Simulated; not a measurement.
# Li8Zn4Si4, r2SCAN: a self-consistent calculation at fixed positions

Program: an electronic-structure code (development build), plane waves with its own PAW datasets. The cell is a slab in vacuum. It was generated, and needn't be a real material.

## Input

Lengths are in Å, energies in eV and positions fractional. Keys for the starting density, mixing and convergence are left out.

```yaml
crystal:
  lattice:
    - [34.122167, 0.0, 0.0]
    - [0.324507, 4.416259, 0.0]
    - [0.0, 0.0, 18.59258431]
  atoms:
    - { symbol: Li, position: [0.763186, 0.113251, 0.54069895] }
    - { symbol: Li, position: [0.731753, 0.651686, 0.45717152] }
    - { symbol: Zn, position: [0.435926, 0.807868, 0.54103797] }
    - { symbol: Zn, position: [0.057257, 0.010442, 0.45949886] }
    - { symbol: Li, position: [0.52483, 0.24204, 0.48228636] }
    - { symbol: Li, position: [0.979324, 0.500422, 0.4992927] }
    - { symbol: Zn, position: [0.311448, 0.856274, 0.49991159] }
    - { symbol: Zn, position: [0.182658, 0.949624, 0.47632139] }
    - { symbol: Si, position: [0.680754, 0.182711, 0.51854561] }
    - { symbol: Si, position: [0.81134, 0.558261, 0.47972367] }
    - { symbol: Li, position: [0.597764, 0.232399, 0.50202776] }
    - { symbol: Li, position: [0.890316, 0.546744, 0.48758092] }
    - { symbol: Li, position: [0.84637, 0.144338, 0.54138653] }
    - { symbol: Li, position: [0.136257, 0.452631, 0.54282848] }
    - { symbol: Si, position: [0.439236, 0.314912, 0.46359891] }
    - { symbol: Si, position: [0.056596, 0.484855, 0.51752791] }
kpoints:
  mp_grid: { grid: [1, 4, 1], shift: [0.0, 0.5, 0.0] }
magnetization:
  spin_polarized: false
scf:
  occupations: { method: methfessel_paxton, width: 0.0152 }
  lower_state_search: "off"
hamiltonian:
  pseudopotentials: { kind: paw }
  xc: r2scan
efield:
  axis: 3
  dipole_correction: true
basis:
  ecutwfc: 500
```

## Result

- Free energy: -17483.1927 eV per cell, -1092.6995 eV per atom (its zero depends on the PAW datasets)
- Energy extrapolated to zero smearing: -17483.1914 eV per cell
- Valence electrons: 88
- k-points at the start of the run: 2
- Spin: not polarised

Electrons near each atom are the smooth valence density's integral over a sphere (radii in Å: Li 1.40, Zn 1.40, Si 1.40). The spheres may overlap, only waves up to 11 Å⁻¹ are summed, and the values aren't ionic charges.

| Atom | Electrons |
|---|---|
| Li 1 | 2.43 |
| Li 2 | 2.40 |
| Zn 3 | 10.92 |
| Zn 4 | 11.09 |
| Li 5 | 2.31 |
| Li 6 | 2.32 |
| Zn 7 | 10.81 |
| Zn 8 | 10.83 |
| Si 9 | 2.70 |
| Si 10 | 2.88 |
| Li 11 | 2.32 |
| Li 12 | 2.41 |
| Li 13 | 2.55 |
| Li 14 | 2.32 |
| Si 15 | 2.77 |
| Si 16 | 3.04 |

Long-wave Fourier components of the smooth valence density, as the integral over the cell of the density times exp(-iG·r), in electrons:

| h k l | d, Å | Re | Im |
|---|---|---|---|
| 1 0 0 | 34.030 | 3.85 | -15.9 |
| 0 0 1 | 18.593 | -84.9 | -1.31 |
| 2 0 0 | 17.015 | 1.31 | -0.25 |
| 1 0 1 | 16.316 | -5.18 | 11.4 |
| 1 0 -1 | 16.316 | -2.25 | 19.9 |
| 2 0 1 | 12.552 | -4.78 | 0.37 |
| 2 0 -1 | 12.552 | 2.95 | 0.12 |
| 3 0 0 | 11.344 | -3.75 | -21.2 |
| 3 0 1 | 9.684 | 4.09 | 19.2 |
| 3 0 -1 | 9.684 | 2.74 | 20.4 |
| 0 0 2 | 9.296 | 76.2 | 2.48 |
| 1 0 2 | 8.968 | 6.10 | -6.93 |
| 1 0 -2 | 8.968 | 0.56 | -23.2 |
| 4 0 0 | 8.508 | 0.45 | -2.09 |

This state isn't known to be the ground state.
